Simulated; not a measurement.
# As2Pb2K2, a composed functional: a self-consistent calculation at fixed positions

Program: an electronic-structure code (development build), plane waves with its own PAW datasets. The cell is a known structure type with other elements put in, at an estimated volume. It was generated, and needn't be a real material.

## Input

Lengths are in Å, energies in eV and positions fractional. Keys for the starting density, mixing and convergence are left out.

```yaml
crystal:
  lattice:
    - [2.305329, 3.992947, 0.0]
    - [-2.305329, 3.992947, 0.0]
    - [0.0, 0.0, 10.207708]
  atoms:
    - { symbol: As, position: [0.3333, 0.3334, 0.25] }
    - { symbol: As, position: [0.6666, 0.6667, 0.75] }
    - { symbol: Pb, position: [0.3333, 0.3334, 0.75] }
    - { symbol: Pb, position: [0.6666, 0.6667, 0.25] }
    - { symbol: K, position: [0.0, 0.0, 0.0] }
    - { symbol: K, position: [0.0, 0.0, 0.5] }
kpoints:
  mp_grid: { grid: [5, 5, 2], shift: [0.0, 0.0, 0.0] }
magnetization:
  spin_polarized: false
scf:
  occupations: { method: fermi_dirac }
  lower_state_search: "off"
hamiltonian:
  pseudopotentials: { kind: paw }
  xc: { exchange: { rpw86: 0.42, pbe: 0.58 }, correlation: pbe }
basis:
  ecutwfc: 420
```

## Result

- Free energy: -36713.6314 eV per cell, -6118.9386 eV per atom (its zero depends on the PAW datasets)
- Energy extrapolated to zero smearing: -36713.5604 eV per cell
- Valence electrons: 76
- k-points at the start of the run: 18
- Spin: not polarised

Electrons near each atom are the smooth valence density's integral over a sphere (radii in Å: As 1.40, Pb 1.40, K 1.40). The spheres may overlap, only waves up to 11 Å⁻¹ are summed, and the values aren't ionic charges.

| Atom | Electrons |
|---|---|
| As 1 | 14.06 |
| As 2 | 14.06 |
| Pb 3 | 12.18 |
| Pb 4 | 12.18 |
| K 5 | 7.85 |
| K 6 | 7.85 |

Long-wave Fourier components of the smooth valence density, as its integral over the cell times exp(-iG·r), in electrons:

| h k l | d, Å | Re | Im |
|---|---|---|---|
| 0 0 2 | 5.104 | -33.6 | 0.00 |
| 1 1 0 | 3.993 | -8.99 | 0.00 |
| 0 1 0 | 3.993 | -9.00 | 0.01 |
| 1 0 0 | 3.993 | -9.00 | -0.01 |
| 1 1 1 | 3.719 | 4.06 | 0.00 |
| 1 1 -1 | 3.719 | -4.06 | 0.00 |
| 0 1 1 | 3.719 | -4.06 | 0.00 |
| 0 1 -1 | 3.719 | 4.06 | 0.00 |
| 1 0 1 | 3.719 | -4.06 | 0.00 |
| 1 0 -1 | 3.719 | 4.06 | 0.00 |
| 1 1 2 | 3.145 | 28.7 | 0.00 |
| 1 1 -2 | 3.145 | 28.7 | 0.00 |
| 0 1 2 | 3.145 | 28.7 | -0.01 |
| 0 1 -2 | 3.145 | 28.7 | -0.01 |

This state isn't known to be the ground state.
